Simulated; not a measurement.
# SF, RPBE: a self-consistent calculation at fixed positions

Program: an electronic-structure code (development build), plane waves with its own PAW datasets. The system is an isolated atom, molecule or cluster in a periodic box.

## Input

Lengths are in Å, energies in eV and positions fractional. Keys for the starting density, mixing and convergence are left out.

```yaml
crystal:
  lattice:
    - [11.443528, 0.0, 0.0]
    - [0.0, 11.652505, 0.0]
    - [0.0, 0.0, 11.401496]
  atoms:
    - { symbol: S, position: [0.475236, 0.598493, 0.852901] }
    - { symbol: F, position: [0.407785, 0.690119, 0.797106] }
kpoints:
  mp_grid: { grid: [1, 1, 1], shift: [0.0, 0.0, 0.0] }
magnetization:
  spin_polarized: false
scf:
  occupations: { method: fermi_dirac, width: 0.029 }
  lower_state_search: "off"
hamiltonian:
  pseudopotentials: { kind: paw }
  xc: rpbe
basis:
  ecutwfc: 420
```

## Result

- Free energy: -1712.6714 eV per cell, -856.3357 eV per atom (its zero depends on the PAW datasets)
- Energy extrapolated to zero smearing: -1712.6387 eV per cell
- Valence electrons: 13
- k-points at the start of the run: 1
- Spin: not polarised

Electrons near each atom are the smooth valence density's integral over a sphere (radii in Å: S 1.32, F 0.96). The spheres may overlap, only waves up to 11 Å⁻¹ are summed, and the values aren't ionic charges.

| Atom | Electrons |
|---|---|
| S 1 | 6.37 |
| F 2 | 6.89 |

Long-wave Fourier components of the smooth valence density, as its integral over the cell times exp(-iG·r), in electrons:

| h k l | d, Å | Re | Im |
|---|---|---|---|
| 0 1 0 | 11.652 | -7.13 | 9.65 |
| 1 0 0 | 11.444 | -11.3 | -4.62 |
| 0 0 1 | 11.402 | 5.39 | 11.0 |
| 1 1 0 | 8.165 | 10.2 | -6.24 |
| 1 -1 0 | 8.165 | 2.48 | 10.3 |
| 0 1 1 | 8.149 | -11.7 | -2.12 |
| 0 1 -1 | 8.149 | 5.09 | 9.50 |
| 1 0 1 | 8.077 | -0.63 | -11.1 |
| 1 0 -1 | 8.077 | -8.95 | 7.97 |
| 1 1 1 | 6.638 | 9.64 | 6.24 |
| 1 1 -1 | 6.638 | -1.17 | -11.1 |
| 1 -1 1 | 6.638 | -7.14 | 5.62 |
| 1 -1 -1 | 6.638 | 10.7 | 2.41 |
| 0 2 0 | 5.826 | -3.16 | -8.89 |

This state isn't known to be the ground state.
